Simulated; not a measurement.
# NClSr2, r2SCAN: a self-consistent calculation at fixed positions

Program: an electronic-structure code (development build), plane waves with its own PAW datasets. The cell is disordered. It was generated, and needn't be a real material.

## Input

Lengths are in Å, energies in eV and positions fractional. Keys for the starting density, mixing and convergence are left out.

```yaml
crystal:
  lattice:
    - [4.777832, -0.095102, 1.167223]
    - [-0.957962, 4.062003, 0.099546]
    - [0.461289, -0.961818, 4.945617]
  atoms:
    - { symbol: "N", position: [0.725743, 0.657078, 0.228252] }
    - { symbol: Cl, position: [0.512805, 0.56204, 0.938542] }
    - { symbol: Sr, position: [0.17794, 0.923303, 0.814715] }
    - { symbol: Sr, position: [0.869989, 0.253, 0.461951] }
kpoints:
  mp_grid: { grid: [4, 5, 4], shift: [0.0, 0.0, 0.0] }
magnetization:
  spin_polarized: false
scf:
  occupations: { method: gaussian, width: 0.0166 }
  lower_state_search: "off"
hamiltonian:
  pseudopotentials: { kind: paw }
  xc: r2scan
basis:
  ecutwfc: 500
```

## Result

- Free energy: -8578.6202 eV per cell, -2144.6551 eV per atom (its zero depends on the PAW datasets)
- Energy extrapolated to zero smearing: -8578.6201 eV per cell
- Valence electrons: 32
- k-points at the start of the run: 42
- Spin: not polarised

Electrons near each atom are the smooth valence density's integral over a sphere (radii in Å: N 1.02, Cl 1.28, Sr 1.40). The spheres may overlap, only waves up to 11 Å⁻¹ are summed, and the values aren't ionic charges.

| Atom | Electrons |
|---|---|
| N 1 | 4.62 |
| Cl 2 | 6.38 |
| Sr 3 | 8.13 |
| Sr 4 | 8.14 |

Long-wave Fourier components of the smooth valence density, as its integral over the cell times exp(-iG·r), in electrons:

| h k l | d, Å | Re | Im |
|---|---|---|---|
| 0 0 1 | 4.754 | 1.46 | 2.18 |
| 1 0 0 | 4.569 | 1.70 | 3.65 |
| 0 1 0 | 4.030 | -1.53 | 2.13 |
| 1 0 1 | 3.920 | 2.78 | -5.41 |
| 1 -1 0 | 3.355 | 3.29 | -2.17 |
| 0 1 -1 | 3.265 | -0.93 | 2.97 |
| 1 -1 1 | 3.263 | 10.7 | -5.50 |
| 0 1 1 | 2.913 | -2.03 | 10.8 |
| 1 0 -1 | 2.896 | -13.0 | -4.31 |
| 1 1 0 | 2.772 | 6.84 | -8.81 |
| 1 1 1 | 2.505 | 0.46 | 5.49 |
| 1 0 2 | 2.420 | 1.57 | 2.33 |
| 1 -1 -1 | 2.410 | 2.40 | -2.18 |
| 0 0 2 | 2.377 | -0.31 | 4.92 |

This state isn't known to be the ground state.
